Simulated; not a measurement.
# Na4Rh4Rb8F24, PBE: a self-consistent calculation at fixed positions

Program: an electronic-structure code (development build), plane waves with its own PAW datasets. The cell is a slab in vacuum. It was generated, and needn't be a real material.

## Input

Lengths are in Å, energies in eV and positions fractional. Keys for the starting density, mixing and convergence are left out.

```yaml
crystal:
  lattice:
    - [5.876295, 0.0, 0.0]
    - [0.065423, -5.852466, 0.0]
    - [0.0, 0.0, 25.609885]
  atoms:
    - { symbol: Na, position: [0.106963, 0.852351, 0.115247] }
    - { symbol: Na, position: [0.626785, 0.336006, 0.290295] }
    - { symbol: Na, position: [0.115476, 0.84842, 0.444941] }
    - { symbol: Na, position: [0.617414, 0.307874, 0.60849] }
    - { symbol: Rh, position: [0.618171, 0.380844, 0.12408] }
    - { symbol: Rh, position: [0.051543, 0.878778, 0.274572] }
    - { symbol: Rh, position: [0.623283, 0.363242, 0.442107] }
    - { symbol: Rh, position: [0.114939, 0.837673, 0.611299] }
    - { symbol: Rb, position: [0.152658, 0.373197, 0.041588] }
    - { symbol: Rb, position: [0.622535, 0.868769, 0.20555] }
    - { symbol: Rb, position: [0.114584, 0.335955, 0.374486] }
    - { symbol: Rb, position: [0.584322, 0.854918, 0.530092] }
    - { symbol: Rb, position: [0.597804, 0.906228, 0.040776] }
    - { symbol: Rb, position: [0.116189, 0.376325, 0.208741] }
    - { symbol: Rb, position: [0.653918, 0.837111, 0.364604] }
    - { symbol: Rb, position: [0.117752, 0.350494, 0.534065] }
    - { symbol: F, position: [0.069234, 0.848914, 0.038322] }
    - { symbol: F, position: [0.598293, 0.323054, 0.195006] }
    - { symbol: F, position: [0.089397, 0.890784, 0.352509] }
    - { symbol: F, position: [0.652932, 0.359323, 0.527015] }
    - { symbol: F, position: [0.366032, 0.628871, 0.123612] }
    - { symbol: F, position: [0.891509, 0.09866, 0.277815] }
    - { symbol: F, position: [0.352125, 0.563472, 0.448582] }
    - { symbol: F, position: [0.863781, 0.072332, 0.601755] }
    - { symbol: F, position: [0.596292, 0.365989, 0.054069] }
    - { symbol: F, position: [0.091787, 0.851829, 0.214834] }
    - { symbol: F, position: [0.571859, 0.35177, 0.372931] }
    - { symbol: F, position: [0.127044, 0.858078, 0.534757] }
    - { symbol: F, position: [0.856961, 0.108835, 0.12295] }
    - { symbol: F, position: [0.387239, 0.647157, 0.27908] }
    - { symbol: F, position: [0.81788, 0.117945, 0.446246] }
    - { symbol: F, position: [0.327456, 0.574857, 0.603749] }
    - { symbol: F, position: [0.854533, 0.599072, 0.127617] }
    - { symbol: F, position: [0.369769, 0.065261, 0.286027] }
    - { symbol: F, position: [0.84441, 0.593812, 0.445334] }
    - { symbol: F, position: [0.345732, 0.116197, 0.606362] }
    - { symbol: F, position: [0.377473, 0.133695, 0.126775] }
    - { symbol: F, position: [0.905024, 0.626125, 0.291777] }
    - { symbol: F, position: [0.384956, 0.128961, 0.436543] }
    - { symbol: F, position: [0.91567, 0.616756, 0.607446] }
kpoints:
  mp_grid: { grid: [3, 3, 1], shift: [0.5, 0.5, 0.0] }
magnetization:
  spin_polarized: false
scf:
  occupations: { method: fermi_dirac }
  lower_state_search: "off"
hamiltonian:
  pseudopotentials: { kind: paw }
  xc: pbe
basis:
  ecutwfc: 420
```

## Result

- Free energy: -77108.7992 eV per cell, -1927.7200 eV per atom (its zero depends on the PAW datasets)
- Energy extrapolated to zero smearing: -77108.7039 eV per cell
- Valence electrons: 344
- k-points at the start of the run: 5
- Spin: not polarised

Electrons near each atom are the smooth valence density's integral over a sphere (radii in Å: Na 1.40, Rh 1.40, Rb 1.40, F 0.96). The spheres may overlap, only waves up to 11 Å⁻¹ are summed, and the values aren't ionic charges.

| Atom | Electrons |
|---|---|
| Na 1 | 8.91 |
| Na 2 | 8.55 |
| Na 3 | 8.46 |
| Na 4 | 8.79 |
| Rh 5 | 17.13 |
| Rh 6 | 19.35 |
| Rh 7 | 17.31 |
| Rh 8 | 16.75 |
| Rb 9 | 7.47 |
| Rb 10 | 7.53 |
| Rb 11 | 7.52 |
| Rb 12 | 7.49 |
| Rb 13 | 7.47 |
| Rb 14 | 7.49 |
| Rb 15 | 7.52 |
| Rb 16 | 7.53 |
| F 17 | 6.69 |
| F 18 | 6.79 |
| F 19 | 6.74 |
| F 20 | 6.69 |
| F 21 | 6.71 |
| F 22 | 7.09 |
| F 23 | 6.74 |
| F 24 | 6.72 |
| F 25 | 6.82 |
| F 26 | 7.15 |
| F 27 | 6.82 |
| F 28 | 6.70 |
| F 29 | 6.69 |
| F 30 | 6.68 |
| F 31 | 6.79 |
| F 32 | 6.71 |
| F 33 | 6.76 |
| F 34 | 6.69 |
| F 35 | 6.77 |
| F 36 | 6.71 |
| F 37 | 6.71 |
| F 38 | 6.83 |
| F 39 | 6.74 |
| F 40 | 6.82 |

Long-wave Fourier components of the smooth valence density, as its integral over the cell times exp(-iG·r), in electrons:

| h k l | d, Å | Re | Im |
|---|---|---|---|
| 0 0 1 | 25.610 | -77.9 | -132 |
| 0 0 2 | 12.805 | 29.7 | -63.2 |
| 0 0 3 | 8.537 | -11.0 | 3.67 |
| 0 0 4 | 6.402 | -35.0 | -36.1 |
| 1 0 0 | 5.876 | 5.03 | 4.57 |
| 0 1 0 | 5.853 | 3.39 | -1.98 |
| 1 0 1 | 5.727 | 5.75 | 5.09 |
| 1 0 -1 | 5.727 | -18.1 | -0.26 |
| 0 1 1 | 5.705 | -5.75 | -0.64 |
| 0 1 -1 | 5.705 | 1.74 | 1.63 |
| 1 0 2 | 5.340 | -20.1 | 0.79 |
| 1 0 -2 | 5.340 | -7.19 | 5.96 |
| 0 1 2 | 5.323 | -11.0 | -11.8 |
| 0 1 -2 | 5.323 | -18.7 | -13.2 |

This state isn't known to be the ground state.
